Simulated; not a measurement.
# Zn2Pd2, HSE06: a self-consistent calculation at fixed positions

Program: an electronic-structure code (development build), plane waves with its own PAW datasets. The cell is strained, with displaced atoms. It was generated, and needn't be a real material.

## Input

Lengths are in Å, energies in eV and positions fractional. Keys for the starting density, mixing and convergence are left out.

```yaml
crystal:
  lattice:
    - [4.048929, 0.00742, 0.071261]
    - [0.00742, 3.968787, 0.006776]
    - [0.058156, 0.00553, 3.331705]
  atoms:
    - { symbol: Zn, position: [0.032309, 0.505219, 0.486428], spin: 0.0 }
    - { symbol: Zn, position: [0.513262, 0.001165, 0.484087], spin: 0.0 }
    - { symbol: Pd, position: [0.989468, 0.983606, 0.987187], spin: 1.0 }
    - { symbol: Pd, position: [0.493228, 0.503593, 0.016861], spin: 1.0 }
kpoints:
  mp_grid: { grid: [3, 3, 3], shift: [0, 0, 0] }
magnetization:
  spin_polarized: true
scf:
  occupations: { method: fermi_dirac }
hamiltonian:
  pseudopotentials: { kind: paw }
  xc: hse06
basis:
  ecutwfc: 420
```

## Result

The hybrid ran on the mesh above. Its free energy and density were then corrected to a 5×5×5 mesh, by adding the change that a PBE run showed between the two meshes.

- Free energy: -20590.9071 eV per cell, -5147.7268 eV per atom (its zero depends on the PAW datasets)
- Valence electrons: 60
- k-points at the start of the run: 14
- Spin: collinear, with every site's spin moment under 0.01 μB

Electrons near each atom are the smooth valence density's integral over a sphere (radii in Å: Zn 1.40, Pd 1.40). The spheres may overlap, only waves up to 11 Å⁻¹ are summed, and the values aren't ionic charges.

| Atom | Electrons |
|---|---|
| Zn 1 | 11.59 |
| Zn 2 | 11.56 |
| Pd 3 | 17.62 |
| Pd 4 | 17.62 |

Long-wave Fourier components of the smooth valence density, as its integral over the cell times exp(-iG·r), in electrons:

| h k l | d, Å | Re | Im |
|---|---|---|---|
| 1 0 0 | 4.047 | -0.18 | -0.82 |
| 0 1 0 | 3.969 | -0.07 | 2.00 |
| 0 0 1 | 3.330 | 7.39 | -1.99 |
| 1 1 0 | 2.839 | 6.02 | 4.80 |
| 1 -1 0 | 2.829 | 6.00 | 2.34 |
| 1 0 1 | 2.617 | -0.04 | 3.22 |
| 0 1 1 | 2.555 | -0.06 | 2.83 |
| 0 1 -1 | 2.547 | 0.02 | -0.70 |
| 1 0 -1 | 2.528 | 0.30 | -0.85 |
| 1 1 1 | 2.190 | 30.2 | 0.38 |
| 1 -1 1 | 2.180 | 30.4 | -0.40 |
| 1 -1 -1 | 2.133 | 29.2 | -2.45 |
| 1 1 -1 | 2.132 | 29.1 | -1.67 |
| 2 0 0 | 2.023 | 27.3 | -1.99 |

This state isn't known to be the ground state.
